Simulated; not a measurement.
# Mo10Si2B4, PBE: a self-consistent calculation at fixed positions

Program: an electronic-structure code (development build), plane waves with its own PAW datasets. The cell is a crystal's, with a point defect. It was generated, and needn't be a real material.

## Input

Lengths are in Å, energies in eV and positions fractional. Keys for the starting density, mixing and convergence are left out.

```yaml
crystal:
  lattice:
    - [0.017012, 6.26735, -0.111805]
    - [6.11467, 0.017012, 0.040076]
    - [3.029003, 3.244955, -5.344764]
  atoms:
    - { symbol: Mo, position: [0.800662, 0.326484, 0.728916] }
    - { symbol: Mo, position: [0.309306, 0.47559, 0.727135] }
    - { symbol: Si, position: [0.469593, 0.966711, 0.732787] }
    - { symbol: Mo, position: [0.965939, 0.800795, 0.723057] }
    - { symbol: Mo, position: [0.675774, 0.503163, 0.269024] }
    - { symbol: Mo, position: [0.167352, 0.67892, 0.304519] }
    - { symbol: Mo, position: [0.032144, 0.202995, 0.256088] }
    - { symbol: Mo, position: [0.550581, 0.003422, 0.277599] }
    - { symbol: Mo, position: [0.011164, 0.002313, 0.99731] }
    - { symbol: Mo, position: [0.504259, 0.502342, 0.996345] }
    - { symbol: B, position: [0.843351, 0.345629, 0.036957] }
    - { symbol: B, position: [0.371141, 0.140154, 0.982354] }
    - { symbol: B, position: [0.125561, 0.613689, 0.004652] }
    - { symbol: B, position: [0.617111, 0.878175, 0.982318] }
    - { symbol: Mo, position: [0.248987, 0.246062, 0.513964] }
    - { symbol: Si, position: [0.73207, 0.754641, 0.512225] }
kpoints:
  mp_grid: { grid: [4, 4, 4], shift: [0.5, 0.5, 0.5] }
magnetization:
  spin_polarized: false
scf:
  occupations: { method: fermi_dirac, width: 0.1307 }
  lower_state_search: "off"
hamiltonian:
  pseudopotentials: { kind: paw }
  xc: pbe
basis:
  ecutwfc: 420
```

## Result

- Free energy: -51455.0566 eV per cell, -3215.9410 eV per atom (its zero depends on the PAW datasets)
- Energy extrapolated to zero smearing: -51454.7801 eV per cell
- Valence electrons: 160
- k-points at the start of the run: 32
- Spin: not polarised

Electrons near each atom are the smooth valence density's integral over a sphere (radii in Å: Mo 1.40, Si 1.40, B 1.15). The spheres may overlap, only waves up to 11 Å⁻¹ are summed, and the values aren't ionic charges.

| Atom | Electrons |
|---|---|
| Mo 1 | 13.02 |
| Mo 2 | 13.06 |
| Si 3 | 3.66 |
| Mo 4 | 12.89 |
| Mo 5 | 13.08 |
| Mo 6 | 12.88 |
| Mo 7 | 13.02 |
| Mo 8 | 12.97 |
| Mo 9 | 13.17 |
| Mo 10 | 13.25 |
| B 11 | 3.30 |
| B 12 | 3.08 |
| B 13 | 3.04 |
| B 14 | 2.99 |
| Mo 15 | 13.36 |
| Si 16 | 4.21 |

Long-wave Fourier components of the smooth valence density, as its integral over the cell times exp(-iG·r), in electrons:

| h k l | d, Å | Re | Im |
|---|---|---|---|
| 1 0 1 | 5.484 | -0.38 | 16.1 |
| 0 1 0 | 5.329 | -11.6 | -10.5 |
| 1 0 0 | 5.308 | 8.19 | -5.41 |
| 0 0 1 | 5.306 | 5.05 | -6.65 |
| 0 1 1 | 5.267 | 1.77 | -3.38 |
| 1 1 1 | 4.388 | 7.29 | 1.24 |
| 1 -1 0 | 4.362 | 17.0 | 0.19 |
| 1 -1 1 | 3.430 | 11.1 | 8.92 |
| 1 1 2 | 3.409 | -3.51 | -2.27 |
| 1 1 0 | 3.355 | 13.1 | 2.55 |
| 1 -1 -1 | 3.312 | 4.41 | -8.26 |
| 2 0 1 | 3.132 | -8.84 | -8.89 |
| 1 0 2 | 3.130 | -4.83 | -14.6 |
| 0 1 -1 | 3.080 | 1.53 | 10.5 |

This state isn't known to be the ground state.
